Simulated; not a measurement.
# BaMoC2O8, a composed functional: a self-consistent calculation at fixed positions

Program: an electronic-structure code (development build), plane waves with its own PAW datasets. The cell is a known structure type with other elements put in, at an estimated volume. It was generated, and needn't be a real material.

## Input

Lengths are in Å, energies in eV and positions fractional. Keys for the starting density, mixing and convergence are left out.

```yaml
crystal:
  lattice:
    - [3.890761, 2.499877, 0.0]
    - [3.890761, -2.499877, 0.0]
    - [0.616987, 0.0, -7.381443]
  atoms:
    - { symbol: Ba, position: [0.0, 0.0, 0.0] }
    - { symbol: Mo, position: [0.0, 0.0, 0.5] }
    - { symbol: C, position: [0.6294, 0.6294, 0.7101] }
    - { symbol: C, position: [0.3706, 0.3706, 0.2899] }
    - { symbol: O, position: [0.2852, 0.7632, 0.6877] }
    - { symbol: O, position: [0.2368, 0.7148, 0.3123] }
    - { symbol: O, position: [0.7148, 0.2368, 0.3123] }
    - { symbol: O, position: [0.7632, 0.2852, 0.6877] }
    - { symbol: O, position: [0.7652, 0.7652, 0.5608] }
    - { symbol: O, position: [0.2348, 0.2348, 0.4392] }
    - { symbol: O, position: [0.6862, 0.6862, 0.8878] }
    - { symbol: O, position: [0.3138, 0.3138, 0.1122] }
kpoints:
  mp_grid: { grid: [4, 4, 3], shift: [0.5, 0.5, 0.5] }
magnetization:
  spin_polarized: false
scf:
  occupations: { method: cold, width: 0.2186 }
  lower_state_search: "off"
hamiltonian:
  pseudopotentials: { kind: paw }
  xc: { exchange: { rpbe: 0.12, rpw86: 0.88 }, correlation: lda }
basis:
  ecutwfc: 420
```

## Result

- Free energy: -16265.3895 eV per cell, -1355.4491 eV per atom (its zero depends on the PAW datasets)
- Energy extrapolated to zero smearing: -16265.3895 eV per cell
- Valence electrons: 80
- k-points at the start of the run: 16
- Spin: not polarised

Electrons near each atom are the smooth valence density's integral over a sphere (radii in Å: Ba 1.40, Mo 1.40, C 1.06, O 0.95). The spheres may overlap, only waves up to 11 Å⁻¹ are summed, and the values aren't ionic charges.

| Atom | Electrons |
|---|---|
| Ba 1 | 7.41 |
| Mo 2 | 13.77 |
| C 3 | 4.85 |
| C 4 | 4.85 |
| O 5 | 5.88 |
| O 6 | 5.88 |
| O 7 | 5.88 |
| O 8 | 5.88 |
| O 9 | 5.89 |
| O 10 | 5.89 |
| O 11 | 5.80 |
| O 12 | 5.80 |

Long-wave Fourier components of the smooth valence density, as its integral over the cell times exp(-iG·r), in electrons:

| h k l | d, Å | Re | Im |
|---|---|---|---|
| 0 0 1 | 7.381 | -16.4 | 0.00 |
| 0 1 0 | 4.202 | 7.03 | 0.00 |
| 1 0 0 | 4.202 | 7.03 | 0.00 |
| 1 1 0 | 3.877 | 16.2 | 0.00 |
| 0 1 1 | 3.725 | -20.0 | 0.00 |
| 1 0 1 | 3.725 | -20.0 | 0.00 |
| 0 0 2 | 3.691 | 4.22 | 0.00 |
| 0 1 -1 | 3.583 | 6.37 | 0.00 |
| 1 0 -1 | 3.583 | 6.37 | 0.00 |
| 1 1 1 | 3.557 | 6.20 | 0.00 |
| 1 1 -1 | 3.321 | -20.4 | 0.00 |
| 0 1 2 | 2.837 | 12.5 | 0.00 |
| 1 0 2 | 2.837 | 12.5 | 0.00 |
| 1 1 2 | 2.792 | -6.44 | 0.00 |

This state isn't known to be the ground state.
